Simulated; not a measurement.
# Ho2Br2O8, PBE: a self-consistent calculation at fixed positions

Program: an electronic-structure code (development build), plane waves with its own PAW datasets. The cell is a known structure type with other elements put in, at an estimated volume. It was generated, and needn't be a real material.

## Input

Lengths are in Å, energies in eV and positions fractional. Keys for the starting density, mixing and convergence are left out.

```yaml
crystal:
  lattice:
    - [4.060096, 0.0, 0.0]
    - [2.030048, -7.552861, 0.0]
    - [0.0, 0.0, -5.840171]
  atoms:
    - { symbol: Ho, position: [0.16834, 0.66332, 0.8212] }
    - { symbol: Ho, position: [0.83166, 0.33668, 0.3212] }
    - { symbol: Br, position: [0.41532, 0.16936, 0.7826] }
    - { symbol: Br, position: [0.58468, 0.83064, 0.2826] }
    - { symbol: O, position: [0.30139, 0.39722, 0.5782] }
    - { symbol: O, position: [0.69861, 0.60278, 0.0782] }
    - { symbol: O, position: [0.33832, 0.32336, 0.0494] }
    - { symbol: O, position: [0.66168, 0.67664, 0.5494] }
    - { symbol: O, position: [0.46864, 0.06272, 0.4408] }
    - { symbol: O, position: [0.53136, 0.93728, 0.9408] }
    - { symbol: O, position: [0.91459, 0.17082, 0.75] }
    - { symbol: O, position: [0.08541, 0.82918, 0.25] }
kpoints:
  mp_grid: { grid: [5, 3, 3], shift: [0.0, 0.5, 0.0] }
magnetization:
  spin_polarized: false
scf:
  occupations: { method: methfessel_paxton, width: 0.0726 }
  lower_state_search: "off"
hamiltonian:
  pseudopotentials: { kind: paw }
  xc: pbe
basis:
  ecutwfc: 420
```

## Result

- Free energy: -32728.6401 eV per cell, -2727.3867 eV per atom (its zero depends on the PAW datasets)
- Energy extrapolated to zero smearing: -32728.6316 eV per cell
- Valence electrons: 104
- k-points at the start of the run: 16
- Spin: not polarised

Electrons near each atom are the smooth valence density's integral over a sphere (radii in Å: Ho 1.40, Br 1.40, O 0.95). The spheres may overlap, only waves up to 11 Å⁻¹ are summed, and the values aren't ionic charges.

| Atom | Electrons |
|---|---|
| Ho 1 | 18.62 |
| Ho 2 | 18.62 |
| Br 3 | 6.40 |
| Br 4 | 6.40 |
| O 5 | 5.54 |
| O 6 | 5.54 |
| O 7 | 5.55 |
| O 8 | 5.55 |
| O 9 | 5.52 |
| O 10 | 5.52 |
| O 11 | 5.52 |
| O 12 | 5.52 |

Long-wave Fourier components of the smooth valence density, as its integral over the cell times exp(-iG·r), in electrons:

| h k l | d, Å | Re | Im |
|---|---|---|---|
| 0 1 0 | 7.553 | -12.3 | 0.00 |
| 0 1 1 | 4.620 | -10.3 | 11.3 |
| 0 1 -1 | 4.620 | 10.3 | 11.3 |
| 1 0 0 | 3.921 | -0.81 | 0.00 |
| 1 1 0 | 3.921 | -0.81 | 0.00 |
| 0 2 0 | 3.776 | -19.5 | 0.00 |
| 1 0 1 | 3.255 | 21.4 | -9.32 |
| 1 0 -1 | 3.255 | -21.4 | -9.32 |
| 1 1 1 | 3.255 | -21.4 | 9.32 |
| 1 1 -1 | 3.255 | 21.4 | 9.32 |
| 0 2 1 | 3.171 | 30.2 | -6.38 |
| 0 2 -1 | 3.171 | -30.2 | -6.38 |
| 1 2 0 | 3.161 | -18.9 | 0.00 |
| 1 -1 0 | 3.161 | -18.9 | 0.00 |

This state isn't known to be the ground state.
